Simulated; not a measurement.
# BiCsF6, PBE with spin-orbit coupling: a self-consistent calculation at fixed positions

Program: an electronic-structure code (development build), plane waves with its own PAW datasets. The cell is a known structure type with other elements put in, then strained and with its atoms displaced. It was generated, and needn't be a real material.

## Input

Lengths are in Å, energies in eV and positions fractional. Keys for the starting density, mixing and convergence are left out.

```yaml
crystal:
  lattice:
    - [3.709972, 2.475177, 2.563426]
    - [-3.670731, 2.135722, 2.793266]
    - [-0.274356, -4.655676, 2.716245]
  atoms:
    - { symbol: Bi, position: [0.002279, 0.99861, 0.002702] }
    - { symbol: Cs, position: [0.501188, 0.49952, 0.496718] }
    - { symbol: F, position: [0.716245, 0.78977, 0.10456] }
    - { symbol: F, position: [0.105768, 0.715934, 0.79189] }
    - { symbol: F, position: [0.797253, 0.099757, 0.714848] }
    - { symbol: F, position: [0.277116, 0.21059, 0.89897] }
    - { symbol: F, position: [0.898398, 0.284985, 0.211513] }
    - { symbol: F, position: [0.213523, 0.894374, 0.284863] }
kpoints:
  mp_grid: { grid: [4, 4, 4], shift: [0.0, 0.0, 0.0] }
magnetization:
  noncollinear: true
  spin_orbit: true
scf:
  occupations: { method: fermi_dirac }
hamiltonian:
  pseudopotentials: { kind: paw_fr }
  xc: pbe
basis:
  ecutwfc: 420
```

## Result

- Free energy: -22962.0918 eV per cell, -2870.2615 eV per atom (its zero depends on the PAW datasets)
- Energy extrapolated to zero smearing: -22962.0918 eV per cell
- Valence electrons: 66
- k-points at the start of the run: 36
- Spin: spinor wavefunctions, with every site's spin moment under 0.01 μB

Electrons near each atom are the smooth valence density's integral over a sphere (radii in Å: Bi 1.40, Cs 1.40, F 0.96). The spheres may overlap, only waves up to 11 Å⁻¹ are summed, and the values aren't ionic charges.

| Atom | Electrons |
|---|---|
| Bi 1 | 14.32 |
| Cs 2 | 6.71 |
| F 3 | 6.73 |
| F 4 | 6.74 |
| F 5 | 6.83 |
| F 6 | 6.75 |
| F 7 | 6.74 |
| F 8 | 6.84 |

Long-wave Fourier components of the smooth valence density, as the integral over the cell of the density times exp(-iG·r), in electrons:

| h k l | d, Å | Re | Im |
|---|---|---|---|
| 0 0 1 | 5.278 | 16.3 | -0.47 |
| 0 1 0 | 5.069 | 16.1 | 0.27 |
| 1 0 0 | 5.031 | 16.5 | -0.41 |
| 1 0 -1 | 4.080 | 11.5 | -0.77 |
| 0 1 -1 | 3.769 | 10.7 | 0.04 |
| 1 -1 0 | 3.675 | 10.7 | 0.31 |
| 0 1 1 | 3.552 | 15.3 | 0.17 |
| 1 1 0 | 3.475 | 15.2 | -0.51 |
| 1 0 1 | 3.320 | 14.8 | -0.01 |
| 1 1 -1 | 3.179 | 11.3 | -0.25 |
| 1 -1 -1 | 3.177 | 11.9 | -0.36 |
| 1 -1 1 | 2.877 | 11.0 | 0.14 |
| 1 1 1 | 2.687 | -19.1 | 0.07 |
| 0 0 2 | 2.639 | -6.31 | -0.03 |

This state isn't known to be the ground state.
